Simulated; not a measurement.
# Ti2S6Ba2, a composed functional: a self-consistent calculation at fixed positions

Program: an electronic-structure code (development build), plane waves with its own PAW datasets. The cell is strained, with displaced atoms. It was generated, and needn't be a real material.

## Input

Lengths are in Å, energies in eV and positions fractional. Keys for the starting density, mixing and convergence are left out.

```yaml
crystal:
  lattice:
    - [6.593671, 0.024554, -0.024391]
    - [-3.275571, 5.614276, -0.057383]
    - [-0.020932, -0.06895, 5.670927]
  atoms:
    - { symbol: Ti, position: [0.996718, 0.010569, 0.010276] }
    - { symbol: Ti, position: [0.009868, 0.012088, 0.513195] }
    - { symbol: S, position: [0.173296, 0.333743, 0.235601] }
    - { symbol: S, position: [0.823463, 0.169576, 0.73918] }
    - { symbol: S, position: [0.646467, 0.81725, 0.250519] }
    - { symbol: S, position: [0.828442, 0.686781, 0.726722] }
    - { symbol: S, position: [0.184809, 0.82623, 0.262849] }
    - { symbol: S, position: [0.349839, 0.170162, 0.752666] }
    - { symbol: Ba, position: [0.350953, 0.69007, 0.773956] }
    - { symbol: Ba, position: [0.664055, 0.341888, 0.246411] }
kpoints:
  mp_grid: { grid: [2, 2, 2], shift: [0, 0, 0] }
magnetization:
  spin_polarized: false
scf:
  occupations: { method: cold, width: 0.029 }
hamiltonian:
  pseudopotentials: { kind: paw }
  xc:
    exchange: pbe
    correlation: pbe
    exx: { coeff: 0.404, omega: 0.28 }
basis:
  ecutwfc: 420
```

## Result

The hybrid ran on the mesh above. Its free energy and density were then corrected to a 3×3×3 mesh, by adding the change that a PBE run showed between the two meshes.

- Free energy: -22347.3067 eV per cell, -2234.7307 eV per atom (its zero depends on the PAW datasets)
- Valence electrons: 80
- k-points at the start of the run: 8
- Spin: not polarised

Electrons near each atom are the smooth valence density's integral over a sphere (radii in Å: Ti 1.40, S 1.32, Ba 1.40). The spheres may overlap, only waves up to 11 Å⁻¹ are summed, and the values aren't ionic charges.

| Atom | Electrons |
|---|---|
| Ti 1 | 11.14 |
| Ti 2 | 11.24 |
| S 3 | 5.54 |
| S 4 | 5.49 |
| S 5 | 5.43 |
| S 6 | 5.55 |
| S 7 | 5.42 |
| S 8 | 5.47 |
| Ba 9 | 7.34 |
| Ba 10 | 7.33 |

Long-wave Fourier components of the smooth valence density, as the integral over the cell of the density times exp(-iG·r), in electrons:

| h k l | d, Å | Re | Im |
|---|---|---|---|
| 1 0 0 | 5.707 | 15.2 | -0.26 |
| 1 -1 0 | 5.670 | 17.5 | 1.05 |
| 0 0 1 | 5.670 | 0.31 | 0.06 |
| 0 1 0 | 5.625 | 18.3 | -0.20 |
| 1 0 -1 | 4.060 | -2.03 | -0.72 |
| 0 1 -1 | 4.043 | 1.72 | -2.16 |
| 1 -1 1 | 4.021 | -2.39 | 2.05 |
| 1 -1 -1 | 3.997 | 1.81 | 1.76 |
| 1 0 1 | 3.985 | 0.19 | -0.58 |
| 0 1 1 | 3.945 | -2.72 | 1.61 |
| 2 -1 0 | 3.297 | 16.9 | 1.36 |
| 1 1 0 | 3.270 | 16.7 | -2.54 |
| 1 -2 0 | 3.249 | 16.7 | 2.24 |
| 1 1 -1 | 2.864 | 0.88 | 0.45 |

This state isn't known to be the ground state.
